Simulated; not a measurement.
# Tb4I5, r2SCAN: a self-consistent calculation at fixed positions

Program: an electronic-structure code (development build), plane waves with its own PAW datasets. The cell is a known structure type with other elements put in, at an estimated volume. It was generated, and needn't be a real material.

## Input

Lengths are in Å, energies in eV and positions fractional. Keys for the starting density, mixing and convergence are left out.

```yaml
crystal:
  lattice:
    - [0.0, 4.12017465, 0.0]
    - [9.50308306, -2.06008733, 0.0]
    - [1.96745271, 0.0, -8.47470183]
  atoms:
    - { symbol: Tb, position: [0.6388, 0.2776, 0.9288] }
    - { symbol: Tb, position: [0.3612, 0.7224, 0.0712] }
    - { symbol: Tb, position: [0.0001, 0.0002, 0.1979] }
    - { symbol: Tb, position: [0.9999, 0.9998, 0.8021] }
    - { symbol: I, position: [0.5, 0.0, 0.5] }
    - { symbol: I, position: [0.1722, 0.3444, 0.1755] }
    - { symbol: I, position: [0.8278, 0.6556, 0.8245] }
    - { symbol: I, position: [0.1678, 0.3356, 0.6553] }
    - { symbol: I, position: [0.8322, 0.6644, 0.3447] }
kpoints:
  mp_grid: { grid: [5, 2, 2], shift: [0.5, 0.0, 0.0] }
magnetization:
  spin_polarized: false
scf:
  occupations: { method: fermi_dirac }
  lower_state_search: standard
hamiltonian:
  pseudopotentials: { kind: paw }
  xc: r2scan
basis:
  ecutwfc: 500
```

## Result

- Free energy: -77456.9245 eV per cell, -8606.3249 eV per atom (its zero depends on the PAW datasets)
- Energy extrapolated to zero smearing: -77456.5785 eV per cell
- Valence electrons: 161
- k-points at the start of the run: 12
- Spin: not polarised

Electrons near each atom are the smooth valence density's integral over a sphere (radii in Å: Tb 1.40, I 1.40). The spheres may overlap, only waves up to 11 Å⁻¹ are summed, and the values aren't ionic charges.

| Atom | Electrons |
|---|---|
| Tb 1 | 16.79 |
| Tb 2 | 16.79 |
| Tb 3 | 16.76 |
| Tb 4 | 16.76 |
| I 5 | 15.14 |
| I 6 | 15.17 |
| I 7 | 15.17 |
| I 8 | 15.17 |
| I 9 | 15.17 |

Long-wave Fourier components of the smooth valence density, as its integral over the cell times exp(-iG·r), in electrons:

| h k l | d, Å | Re | Im |
|---|---|---|---|
| 0 1 0 | 9.257 | 11.2 | 0.00 |
| 0 0 1 | 8.475 | 23.7 | 0.00 |
| 0 1 1 | 7.102 | 5.19 | 0.00 |
| 0 1 -1 | 5.647 | -20.6 | 0.00 |
| 0 2 0 | 4.628 | -7.64 | 0.00 |
| 0 2 1 | 4.514 | -27.7 | 0.00 |
| 0 0 2 | 4.237 | -16.1 | 0.00 |
| 0 1 2 | 4.232 | -14.6 | 0.00 |
| 1 0 0 | 4.022 | 21.5 | 0.00 |
| 1 -1 0 | 4.022 | 21.5 | 0.00 |
| 0 2 -1 | 3.723 | -22.0 | 0.00 |
| 1 0 1 | 3.705 | -6.75 | 0.00 |
| 1 -1 -1 | 3.705 | -6.75 | 0.00 |
| 1 0 -1 | 3.566 | 13.6 | 0.00 |

This state isn't known to be the ground state.
